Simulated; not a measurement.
# PdRb2Te6, PBE: a self-consistent calculation at fixed positions

Program: an electronic-structure code (development build), plane waves with its own PAW datasets. The cell is a known structure type with other elements put in, then strained and with its atoms displaced. It was generated, and needn't be a real material.

## Input

Lengths are in Å, energies in eV and positions fractional. Keys for the starting density, mixing and convergence are left out.

```yaml
crystal:
  lattice:
    - [0.172064, 4.953667, 5.202472]
    - [5.023655, -0.083233, 5.457769]
    - [4.807744, 4.993053, 0.132678]
  atoms:
    - { symbol: Pd, position: [0.003477, 0.007842, 0.012231] }
    - { symbol: Rb, position: [0.252757, 0.248505, 0.22057] }
    - { symbol: Rb, position: [0.682612, 0.76547, 0.736408] }
    - { symbol: Te, position: [0.755207, 0.254868, 0.227118] }
    - { symbol: Te, position: [0.246509, 0.70329, 0.270432] }
    - { symbol: Te, position: [0.203908, 0.772049, 0.747307] }
    - { symbol: Te, position: [0.77829, 0.253724, 0.719536] }
    - { symbol: Te, position: [0.268625, 0.251622, 0.741882] }
    - { symbol: Te, position: [0.72964, 0.740394, 0.286536] }
kpoints:
  mp_grid: { grid: [3, 3, 3], shift: [0.0, 0.5, 0.5] }
magnetization:
  spin_polarized: false
scf:
  occupations: { method: fermi_dirac }
  lower_state_search: "off"
hamiltonian:
  pseudopotentials: { kind: paw }
  xc: pbe
basis:
  ecutwfc: 420
```

## Result

- Free energy: -55387.3729 eV per cell, -6154.1525 eV per atom (its zero depends on the PAW datasets)
- Energy extrapolated to zero smearing: -55387.2907 eV per cell
- Valence electrons: 132
- k-points at the start of the run: 14
- Spin: not polarised

Electrons near each atom are the smooth valence density's integral over a sphere (radii in Å: Pd 1.40, Rb 1.40, Te 1.40). The spheres may overlap, only waves up to 11 Å⁻¹ are summed, and the values aren't ionic charges.

| Atom | Electrons |
|---|---|
| Pd 1 | 17.94 |
| Rb 2 | 7.54 |
| Rb 3 | 7.56 |
| Te 4 | 14.27 |
| Te 5 | 14.07 |
| Te 6 | 14.10 |
| Te 7 | 14.05 |
| Te 8 | 14.07 |
| Te 9 | 14.03 |

Long-wave Fourier components of the smooth valence density, as its integral over the cell times exp(-iG·r), in electrons:

| h k l | d, Å | Re | Im |
|---|---|---|---|
| 0 1 0 | 6.013 | 12.9 | -1.55 |
| 1 1 1 | 5.886 | 18.3 | -1.75 |
| 0 0 1 | 5.679 | 10.0 | -0.78 |
| 1 0 0 | 5.627 | 16.4 | -0.65 |
| 1 1 0 | 5.251 | 27.6 | -1.40 |
| 1 0 1 | 5.014 | 27.9 | -1.44 |
| 0 1 1 | 4.819 | 27.2 | -0.34 |
| 1 2 1 | 3.695 | 0.02 | 4.53 |
| 0 1 -1 | 3.669 | 2.89 | -9.66 |
| 2 1 1 | 3.585 | -0.76 | 8.48 |
| 1 -1 0 | 3.488 | 2.27 | 2.38 |
| 1 1 2 | 3.461 | 0.50 | -8.69 |
| 1 0 -1 | 3.422 | 1.50 | -3.73 |
| 1 2 0 | 3.223 | 8.15 | -2.65 |

This state isn't known to be the ground state.
